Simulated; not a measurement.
# Cu2O4Ca4Ge4, PBE: a self-consistent calculation at fixed positions

Program: an electronic-structure code (development build), plane waves with its own PAW datasets. The cell is a slab in vacuum. It was generated, and needn't be a real material.

## Input

Lengths are in Å, energies in eV and positions fractional. Keys for the starting density, mixing and convergence are left out.

```yaml
crystal:
  lattice:
    - [3.648137, 0.0, 0.0]
    - [1.666472, -8.366595, 0.0]
    - [0.0, 0.0, 17.444419]
  atoms:
    - { symbol: Cu, position: [0.996089, 0.031509, 0.066659] }
    - { symbol: Cu, position: [0.938883, 0.157609, 0.265802] }
    - { symbol: O, position: [0.473913, 0.030684, 0.048926] }
    - { symbol: O, position: [0.456801, 0.161517, 0.261899] }
    - { symbol: O, position: [0.962152, 0.105986, 0.156385] }
    - { symbol: O, position: [0.884082, 0.200985, 0.377901] }
    - { symbol: Ca, position: [0.352306, 0.272367, 0.142512] }
    - { symbol: Ca, position: [0.276107, 0.376971, 0.345768] }
    - { symbol: Ca, position: [0.544795, 0.91986, 0.173762] }
    - { symbol: Ca, position: [0.413609, 0.055609, 0.379787] }
    - { symbol: Ge, position: [0.15314, 0.72229, 0.096874] }
    - { symbol: Ge, position: [0.072263, 0.834282, 0.301479] }
    - { symbol: Ge, position: [0.880794, 0.375558, 0.02934] }
    - { symbol: Ge, position: [0.828082, 0.481312, 0.216888] }
kpoints:
  mp_grid: { grid: [5, 2, 1], shift: [0.0, 0.0, 0.0] }
magnetization:
  spin_polarized: false
scf:
  occupations: { method: fermi_dirac }
  lower_state_search: "off"
hamiltonian:
  pseudopotentials: { kind: paw }
  xc: pbe
basis:
  ecutwfc: 420
```

## Result

- Free energy: -39964.7059 eV per cell, -2854.6219 eV per atom (its zero depends on the PAW datasets)
- Energy extrapolated to zero smearing: -39964.5942 eV per cell
- Valence electrons: 158
- k-points at the start of the run: 6
- Spin: not polarised

Electrons near each atom are the smooth valence density's integral over a sphere (radii in Å: Cu 1.40, O 0.95, Ca 1.40, Ge 1.40). The spheres may overlap, only waves up to 11 Å⁻¹ are summed, and the values aren't ionic charges.

| Atom | Electrons |
|---|---|
| Cu 1 | 19.98 |
| Cu 2 | 19.80 |
| O 3 | 5.66 |
| O 4 | 5.82 |
| O 5 | 5.84 |
| O 6 | 5.70 |
| Ca 7 | 8.89 |
| Ca 8 | 8.60 |
| Ca 9 | 8.76 |
| Ca 10 | 8.86 |
| Ge 11 | 12.56 |
| Ge 12 | 12.69 |
| Ge 13 | 12.48 |
| Ge 14 | 12.70 |

Long-wave Fourier components of the smooth valence density, as its integral over the cell times exp(-iG·r), in electrons:

| h k l | d, Å | Re | Im |
|---|---|---|---|
| 0 0 1 | 17.444 | 41.1 | -111 |
| 0 0 2 | 8.722 | -24.7 | -25.3 |
| 0 1 0 | 8.367 | 33.6 | -34.3 |
| 0 1 1 | 7.544 | -17.6 | -24.5 |
| 0 1 -1 | 7.544 | 30.1 | 23.1 |
| 0 1 2 | 6.038 | 5.26 | 2.93 |
| 0 1 -2 | 6.038 | -9.25 | 11.6 |
| 0 0 3 | 5.815 | 21.7 | -16.2 |
| 0 1 3 | 4.775 | 12.2 | -24.5 |
| 0 1 -3 | 4.775 | 2.95 | 1.71 |
| 0 0 4 | 4.361 | 0.07 | -36.9 |
| 0 2 0 | 4.183 | 5.29 | -5.66 |
| 0 2 1 | 4.068 | 4.45 | 4.14 |
| 0 2 -1 | 4.068 | 19.8 | 0.35 |

This state isn't known to be the ground state.
